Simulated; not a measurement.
# PdYO2, PBE +U with spin-orbit coupling: a self-consistent calculation at fixed positions

Program: an electronic-structure code (development build), plane waves with its own PAW datasets. The cell is a known structure type with other elements put in, at an estimated volume. It was generated, and needn't be a real material.

## Input

Lengths are in Å, energies in eV and positions fractional. Keys for the starting density, mixing and convergence are left out.

```yaml
crystal:
  lattice:
    - [1.608365, 2.785768, 0.0]
    - [-1.608365, 2.785768, 0.0]
    - [0.0, -1.857179, 6.738739]
  atoms:
    - { symbol: Pd, position: [0.0, 0.0, 0.0], spin: 1, spin_axis: [0.0, -0.26569, 0.96406] }
    - { symbol: "Y", position: [0.5, 0.5, 0.5] }
    - { symbol: O, position: [0.11215, 0.11215, 0.33645] }
    - { symbol: O, position: [0.88785, 0.88785, 0.66355] }
kpoints:
  mp_grid: { grid: [6, 6, 3], shift: [0.0, 0.0, 0.0] }
magnetization:
  noncollinear: true
  spin_orbit: true
scf:
  occupations: { method: fermi_dirac, width: 0.1186 }
hamiltonian:
  pseudopotentials: { kind: paw_fr }
  xc: pbe
  hubbard:
    projectors: all-electron-ortho-atomic
    sites: [{ species: Pd, l: d, u_eff: 1.64 }]
basis:
  ecutwfc: 420
```

## Result

- Free energy: -11961.2967 eV per cell, -2990.3242 eV per atom (its zero depends on the PAW datasets)
- Energy extrapolated to zero smearing: -11961.2760 eV per cell
- Valence electrons: 41
- k-points at the start of the run: 34
- Spin: spinor wavefunctions, with every site's spin moment under 0.01 μB

Electrons near each atom are the smooth valence density's integral over a sphere (radii in Å: Pd 1.40, Y 1.40, O 0.95). The spheres may overlap, only waves up to 11 Å⁻¹ are summed, and the values aren't ionic charges.

| Atom | Electrons |
|---|---|
| Pd 1 | 16.85 |
| Y 2 | 9.50 |
| O 3 | 5.74 |
| O 4 | 5.74 |

Eigenvalues of the Hubbard occupation matrices (spin and orbital together):

- Pd 1 4d: 0.64 0.64 0.97 0.97 0.98 0.98 0.99 0.99 0.99 0.99

Long-wave Fourier components of the smooth valence density, as its integral over the cell times exp(-iG·r), in electrons:

| h k l | d, Å | Re | Im |
|---|---|---|---|
| 0 0 1 | 6.739 | 1.24 | 0.00 |
| 0 0 2 | 3.369 | 14.2 | 0.00 |
| 0 1 0 | 2.760 | 12.4 | 0.00 |
| 1 0 0 | 2.760 | 12.4 | 0.00 |
| 1 1 -1 | 2.760 | 12.4 | 0.00 |
| 0 1 -1 | 2.686 | 16.5 | 0.00 |
| 1 0 -1 | 2.686 | 16.5 | 0.00 |
| 1 1 0 | 2.686 | 16.5 | 0.00 |
| 0 1 1 | 2.440 | 6.39 | 0.00 |
| 1 0 1 | 2.440 | 6.39 | 0.00 |
| 1 1 -2 | 2.440 | 6.39 | 0.00 |
| 0 1 -2 | 2.294 | -1.48 | 0.00 |
| 1 0 -2 | 2.294 | -1.48 | 0.00 |
| 1 1 1 | 2.294 | -1.48 | 0.00 |

This state isn't known to be the ground state.
